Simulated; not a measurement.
# Ba2Pb2S8, a composed functional: a self-consistent calculation at fixed positions

Program: an electronic-structure code (development build), plane waves with its own PAW datasets. The cell is a known structure type with other elements put in, then strained and with its atoms displaced. It was generated, and needn't be a real material.

## Input

Lengths are in Å, energies in eV and positions fractional. Keys for the starting density, mixing and convergence are left out.

```yaml
crystal:
  lattice:
    - [4.858716, 0.035574, -0.154275]
    - [2.367697, -8.190711, -0.321742]
    - [0.214628, -0.196324, -6.703913]
  atoms:
    - { symbol: Ba, position: [0.845203, 0.269096, 0.525613] }
    - { symbol: Ba, position: [0.147699, 0.708044, 0.028783] }
    - { symbol: Pb, position: [0.404268, 0.181293, 0.981184] }
    - { symbol: Pb, position: [0.555568, 0.843614, 0.463552] }
    - { symbol: S, position: [0.257429, 0.409983, 0.796337] }
    - { symbol: S, position: [0.696995, 0.583562, 0.283063] }
    - { symbol: S, position: [0.325001, 0.320288, 0.264987] }
    - { symbol: S, position: [0.699624, 0.648509, 0.791241] }
    - { symbol: S, position: [0.464673, 0.077559, 0.65719] }
    - { symbol: S, position: [0.504786, 0.952628, 0.167903] }
    - { symbol: S, position: [0.899479, 0.147511, 0.96991] }
    - { symbol: S, position: [0.018379, 0.866243, 0.480071] }
kpoints:
  mp_grid: { grid: [4, 3, 3], shift: [0.5, 0.5, 0.0] }
magnetization:
  spin_polarized: false
scf:
  occupations: { method: methfessel_paxton, width: 0.0947 }
  lower_state_search: "off"
hamiltonian:
  pseudopotentials: { kind: paw }
  xc: { exchange: { b88: 0.73, rpw86: 0.27 }, correlation: pbe }
basis:
  ecutwfc: 420
```

## Result

- Free energy: -43149.1729 eV per cell, -3595.7644 eV per atom (its zero depends on the PAW datasets)
- Energy extrapolated to zero smearing: -43149.1739 eV per cell
- Valence electrons: 96
- k-points at the start of the run: 18
- Spin: not polarised

Electrons near each atom are the smooth valence density's integral over a sphere (radii in Å: Ba 1.40, Pb 1.40, S 1.32). The spheres may overlap, only waves up to 11 Å⁻¹ are summed, and the values aren't ionic charges.

| Atom | Electrons |
|---|---|
| Ba 1 | 7.46 |
| Ba 2 | 7.42 |
| Pb 3 | 12.89 |
| Pb 4 | 12.60 |
| S 5 | 5.44 |
| S 6 | 5.25 |
| S 7 | 5.42 |
| S 8 | 5.17 |
| S 9 | 5.54 |
| S 10 | 5.88 |
| S 11 | 5.46 |
| S 12 | 5.45 |

Long-wave Fourier components of the smooth valence density, as its integral over the cell times exp(-iG·r), in electrons:

| h k l | d, Å | Re | Im |
|---|---|---|---|
| 0 1 0 | 8.197 | 11.0 | -3.18 |
| 0 0 1 | 6.685 | 1.07 | -1.60 |
| 0 1 1 | 5.339 | 2.99 | -12.3 |
| 0 1 -1 | 5.035 | -9.74 | -9.38 |
| 1 0 0 | 4.674 | -16.7 | -0.82 |
| 1 1 0 | 4.629 | -17.7 | 0.96 |
| 0 2 0 | 4.098 | -15.9 | -1.35 |
| 1 1 1 | 3.953 | -3.64 | 13.9 |
| 1 0 1 | 3.914 | 1.02 | -11.0 |
| 1 0 -1 | 3.752 | 0.05 | -16.1 |
| 1 1 -1 | 3.673 | 1.33 | 12.2 |
| 1 -1 0 | 3.660 | -1.43 | -0.78 |
| 1 2 0 | 3.596 | 1.58 | 1.17 |
| 0 2 1 | 3.591 | 4.99 | -21.3 |

This state isn't known to be the ground state.
